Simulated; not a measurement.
# Mg2Na2Cu2, PBEsol: a self-consistent calculation at fixed positions

Program: an electronic-structure code (development build), plane waves with its own PAW datasets. The cell is a known structure type with other elements put in, at an estimated volume. It was generated, and needn't be a real material.

## Input

Lengths are in Å, energies in eV and positions fractional. Keys for the starting density, mixing and convergence are left out.

```yaml
crystal:
  lattice:
    - [4.291478, 0.0, 0.0]
    - [0.0, 4.291478, 0.0]
    - [0.0, 0.0, 7.046398]
  atoms:
    - { symbol: Mg, position: [0.0, 0.0, 0.0] }
    - { symbol: Mg, position: [0.5, 0.5, 0.0] }
    - { symbol: Na, position: [0.5, 0.0, 0.63839] }
    - { symbol: Na, position: [0.0, 0.5, 0.36161] }
    - { symbol: Cu, position: [0.5, 0.0, 0.22429] }
    - { symbol: Cu, position: [0.0, 0.5, 0.77571] }
kpoints:
  mp_grid: { grid: [4, 4, 3], shift: [0.0, 0.0, 0.0] }
magnetization:
  spin_polarized: false
scf:
  occupations: { method: gaussian, width: 0.0229 }
  lower_state_search: "off"
hamiltonian:
  pseudopotentials: { kind: paw }
  xc: pbesol
basis:
  ecutwfc: 420
```

## Result

- Free energy: -19952.1987 eV per cell, -3325.3664 eV per atom (its zero depends on the PAW datasets)
- Energy extrapolated to zero smearing: -19952.1976 eV per cell
- Valence electrons: 76
- k-points at the start of the run: 12
- Spin: not polarised

Electrons near each atom are the smooth valence density's integral over a sphere (radii in Å: Mg 1.40, Na 1.40, Cu 1.40). The spheres may overlap, only waves up to 11 Å⁻¹ are summed, and the values aren't ionic charges.

| Atom | Electrons |
|---|---|
| Mg 1 | 9.04 |
| Mg 2 | 9.04 |
| Na 3 | 8.29 |
| Na 4 | 8.29 |
| Cu 5 | 18.40 |
| Cu 6 | 18.40 |

Long-wave Fourier components of the smooth valence density, as its integral over the cell times exp(-iG·r), in electrons:

| h k l | d, Å | Re | Im |
|---|---|---|---|
| 0 0 1 | 7.046 | 13.4 | 0.00 |
| 0 1 1 | 3.665 | 0.00 | -20.2 |
| 0 1 -1 | 3.665 | 0.00 | 20.2 |
| 1 0 1 | 3.665 | 0.00 | 20.2 |
| 1 0 -1 | 3.665 | 0.00 | -20.2 |
| 0 0 2 | 3.523 | -16.8 | 0.00 |
| 1 1 0 | 3.034 | -28.3 | 0.00 |
| 1 -1 0 | 3.034 | -28.3 | 0.00 |
| 1 1 1 | 2.787 | 17.4 | 0.00 |
| 1 1 -1 | 2.787 | 17.4 | 0.00 |
| 1 -1 1 | 2.787 | 17.4 | 0.00 |
| 1 -1 -1 | 2.787 | 17.4 | 0.00 |
| 0 1 2 | 2.723 | 0.00 | -21.5 |
| 0 1 -2 | 2.723 | 0.00 | 21.5 |

This state isn't known to be the ground state.
